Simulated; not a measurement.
# FeO3La, PBE +U: a self-consistent calculation at fixed positions

Program: an electronic-structure code (development build), plane waves with its own PAW datasets. The cell is strained, with displaced atoms. It was generated, and needn't be a real material.

## Input

Lengths are in Å, energies in eV and positions fractional. Keys for the starting density, mixing and convergence are left out.

```yaml
crystal:
  lattice:
    - [3.959537, 0.067274, 0.113811]
    - [0.067274, 3.886367, -0.062607]
    - [0.113811, -0.062607, 4.041454]
  atoms:
    - { symbol: Fe, position: [0.528476, 0.519095, 0.472824], spin: 4.0 }
    - { symbol: O, position: [0.475762, 0.51176, 0.990805], spin: 0.0 }
    - { symbol: O, position: [0.998198, 0.494894, 0.5061], spin: 0.0 }
    - { symbol: O, position: [0.550433, 0.971054, 0.472551], spin: 0.0 }
    - { symbol: La, position: [0.029311, 0.99083, 0.99217], spin: 0.0 }
kpoints:
  mp_grid: { grid: [5, 5, 5], shift: [0.0, 0.5, 0.0] }
magnetization:
  spin_polarized: true
  magnetic_field: -80.7
scf:
  occupations: { method: gaussian, width: 0.0408 }
hamiltonian:
  pseudopotentials: { kind: paw }
  xc: pbe
  hubbard: { projectors: atomic, sites: [{ species: Fe, l: d, u_eff: 3.63 }] }
basis:
  ecutwfc: 420
```

## Result

- Free energy: -12434.4543 eV per cell, -2486.8909 eV per atom (its zero depends on the PAW datasets)
- Energy extrapolated to zero smearing: -12434.4539 eV per cell
- Valence electrons: 45
- k-points at the start of the run: 63
- Spin: collinear
- Total spin moment of the cell: about -3.3 μB

Electrons near each atom are the smooth valence density's integral over a sphere (radii in Å: Fe 1.40, O 0.95, La 1.40). The spheres may overlap, only waves up to 11 Å⁻¹ are summed, and the values aren't ionic charges. The spin moments are the program's own, from other spheres that don't overlap.

| Atom | Electrons | Spin moment, μB |
|---|---|---|
| Fe 1 | 16.53 | -2.73 |
| O 2 | 5.66 | 0.00 |
| O 3 | 5.67 | -0.02 |
| O 4 | 5.72 | -0.01 |
| La 5 | 8.07 | -0.01 |

Eigenvalues of the Hubbard occupation matrices (spin up; spin down):

- Fe 1 3d: 0.15 0.16 0.29 0.36 0.90; 0.85 0.91 0.99 1.00 1.00

Long-wave Fourier components of the smooth valence density, as the integral over the cell of the density times exp(-iG·r), in electrons:

| h k l | d, Å | Re | Im |
|---|---|---|---|
| 0 0 1 | 4.035 | -11.8 | -2.29 |
| 1 0 0 | 3.953 | -11.7 | 2.08 |
| 0 1 0 | 3.883 | -12.1 | 2.99 |
| 1 0 1 | 2.909 | 10.5 | -2.06 |
| 0 1 -1 | 2.845 | 9.81 | -2.27 |
| 1 1 0 | 2.821 | 9.71 | -2.94 |
| 0 1 1 | 2.753 | 10.1 | -0.54 |
| 1 0 -1 | 2.746 | 8.58 | -7.07 |
| 1 -1 0 | 2.722 | 10.0 | 1.64 |
| 1 1 1 | 2.331 | 3.76 | 1.71 |
| 1 -1 1 | 2.325 | 3.40 | -1.88 |
| 1 1 -1 | 2.293 | 4.35 | 3.21 |
| 1 -1 -1 | 2.193 | 2.51 | 0.01 |
| 0 0 2 | 2.017 | 18.3 | 4.12 |

This state isn't known to be the ground state.
